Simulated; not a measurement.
# Gd2Ir4, r2SCAN +U: a self-consistent calculation at fixed positions

Program: an electronic-structure code (development build), plane waves with its own PAW datasets. The cell matches entry 2310173 of the Crystallography Open Database, at 1.034 times its volume per atom.

## Input

Lengths are in Å, energies in eV and positions fractional. Keys for the starting density, mixing and convergence are left out.

```yaml
crystal:
  lattice:
    - [0.0, 3.8177164, 3.8177164]
    - [3.8177164, 0.0, 3.8177164]
    - [3.8177164, 3.8177164, 0.0]
  atoms:
    - { symbol: Gd, position: [0.0, 0.0, 0.0] }
    - { symbol: Gd, position: [0.25, 0.25, 0.25] }
    - { symbol: Ir, position: [0.625, 0.625, 0.625] }
    - { symbol: Ir, position: [0.125, 0.625, 0.625] }
    - { symbol: Ir, position: [0.625, 0.625, 0.125] }
    - { symbol: Ir, position: [0.625, 0.125, 0.625] }
kpoints:
  mp_grid: { grid: [4, 4, 4], shift: [0.0, 0.0, 0.0] }
magnetization:
  spin_polarized: true
scf:
  occupations: { method: fermi_dirac }
hamiltonian:
  pseudopotentials: { kind: paw }
  xc: r2scan
  hubbard:
    projectors: all-electron-ortho-atomic
    sites: [{ species: Gd, l: f, u_eff: 7.27 }]
basis:
  ecutwfc: 500
```

## Result

- Free energy: -66491.9343 eV per cell, -11081.9891 eV per atom (its zero depends on the PAW datasets)
- Energy extrapolated to zero smearing: -66491.8712 eV per cell
- Valence electrons: 104
- k-points at the start of the run: 8
- Spin: collinear
- Total spin moment of the cell: about 13.9 μB

Electrons near each atom are the smooth valence density's integral over a sphere (radii in Å: Gd 1.40, Ir 1.40). The spheres may overlap, only waves up to 11 Å⁻¹ are summed, and the values aren't ionic charges. The spin moments are the program's own, from other spheres that don't overlap.

| Atom | Electrons | Spin moment, μB |
|---|---|---|
| Gd 1 | 15.74 | 7.18 |
| Gd 2 | 15.74 | 7.18 |
| Ir 3 | 16.10 | -0.19 |
| Ir 4 | 16.10 | -0.19 |
| Ir 5 | 16.10 | -0.19 |
| Ir 6 | 16.10 | -0.19 |

Long-wave Fourier components of the smooth valence density, as its integral over the cell times exp(-iG·r), in electrons:

| h k l | d, Å | Re | Im |
|---|---|---|---|
| 0 0 1 | 4.408 | -5.14 | 5.14 |
| 0 1 0 | 4.408 | -5.14 | 5.14 |
| 1 0 0 | 4.408 | -5.14 | 5.14 |
| 1 1 1 | 4.408 | -5.14 | -5.14 |
| 0 1 -1 | 2.700 | 18.6 | 0.00 |
| 1 0 -1 | 2.700 | 18.6 | 0.00 |
| 1 1 2 | 2.700 | 18.6 | 0.00 |
| 1 2 1 | 2.700 | 18.6 | 0.00 |
| 1 -1 0 | 2.700 | 18.6 | 0.00 |
| 2 1 1 | 2.700 | 18.6 | 0.00 |
| 0 1 2 | 2.302 | 18.1 | 18.1 |
| 0 2 1 | 2.302 | 18.1 | 18.1 |
| 1 0 2 | 2.302 | 18.1 | 18.1 |
| 1 1 -1 | 2.302 | 18.1 | -18.1 |

This state isn't known to be the ground state.
